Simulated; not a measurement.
# Yb2Mo2Cu2, PBE: a self-consistent calculation at fixed positions

Program: an electronic-structure code (development build), plane waves with its own PAW datasets. The cell is a known structure type with other elements put in, then strained and with its atoms displaced. It was generated, and needn't be a real material.

## Input

Lengths are in Å, energies in eV and positions fractional. Keys for the starting density, mixing and convergence are left out.

```yaml
crystal:
  lattice:
    - [2.163244, 3.711633, -0.021726]
    - [-2.156468, 3.70772, 0.045074]
    - [-0.107421, 0.021676, 6.963231]
  atoms:
    - { symbol: Yb, position: [0.983609, 0.013529, 0.251457] }
    - { symbol: Yb, position: [0.011516, 0.984717, 0.745122] }
    - { symbol: Mo, position: [0.34681, 0.301149, 0.070029] }
    - { symbol: Mo, position: [0.667322, 0.645824, 0.570461] }
    - { symbol: Cu, position: [0.332899, 0.330113, 0.471485] }
    - { symbol: Cu, position: [0.678187, 0.652649, 0.988744] }
kpoints:
  mp_grid: { grid: [5, 5, 3], shift: [0.5, 0.0, 0.0] }
magnetization:
  spin_polarized: false
scf:
  occupations: { method: fermi_dirac }
  lower_state_search: "off"
hamiltonian:
  pseudopotentials: { kind: paw }
  xc: pbe
basis:
  ecutwfc: 420
```

## Result

- Free energy: -50748.1533 eV per cell, -8458.0255 eV per atom (its zero depends on the PAW datasets)
- Energy extrapolated to zero smearing: -50747.9836 eV per cell
- Valence electrons: 114
- k-points at the start of the run: 38
- Spin: not polarised

Electrons near each atom are the smooth valence density's integral over a sphere (radii in Å: Yb 1.40, Mo 1.40, Cu 1.40). The spheres may overlap, only waves up to 11 Å⁻¹ are summed, and the values aren't ionic charges.

| Atom | Electrons |
|---|---|
| Yb 1 | 22.25 |
| Yb 2 | 22.24 |
| Mo 3 | 12.69 |
| Mo 4 | 12.65 |
| Cu 5 | 18.79 |
| Cu 6 | 18.78 |

Long-wave Fourier components of the smooth valence density, as its integral over the cell times exp(-iG·r), in electrons:

| h k l | d, Å | Re | Im |
|---|---|---|---|
| 0 0 1 | 6.961 | -0.62 | -1.92 |
| 1 0 0 | 3.735 | 11.8 | 1.53 |
| 0 1 0 | 3.729 | 11.2 | -2.19 |
| 1 1 0 | 3.710 | 11.6 | -0.68 |
| 0 0 2 | 3.480 | 5.50 | -6.89 |
| 0 1 1 | 3.329 | -12.7 | 11.7 |
| 1 0 -1 | 3.324 | 5.95 | 12.5 |
| 1 1 1 | 3.282 | 7.40 | -11.2 |
| 1 1 -1 | 3.265 | -11.2 | -14.4 |
| 1 0 1 | 3.260 | -6.72 | 14.9 |
| 0 1 -1 | 3.247 | 12.6 | 12.5 |
| 0 1 2 | 2.583 | -45.1 | -0.32 |
| 1 0 -2 | 2.577 | -48.4 | -0.75 |
| 1 1 2 | 2.546 | -49.2 | -1.09 |

This state isn't known to be the ground state.
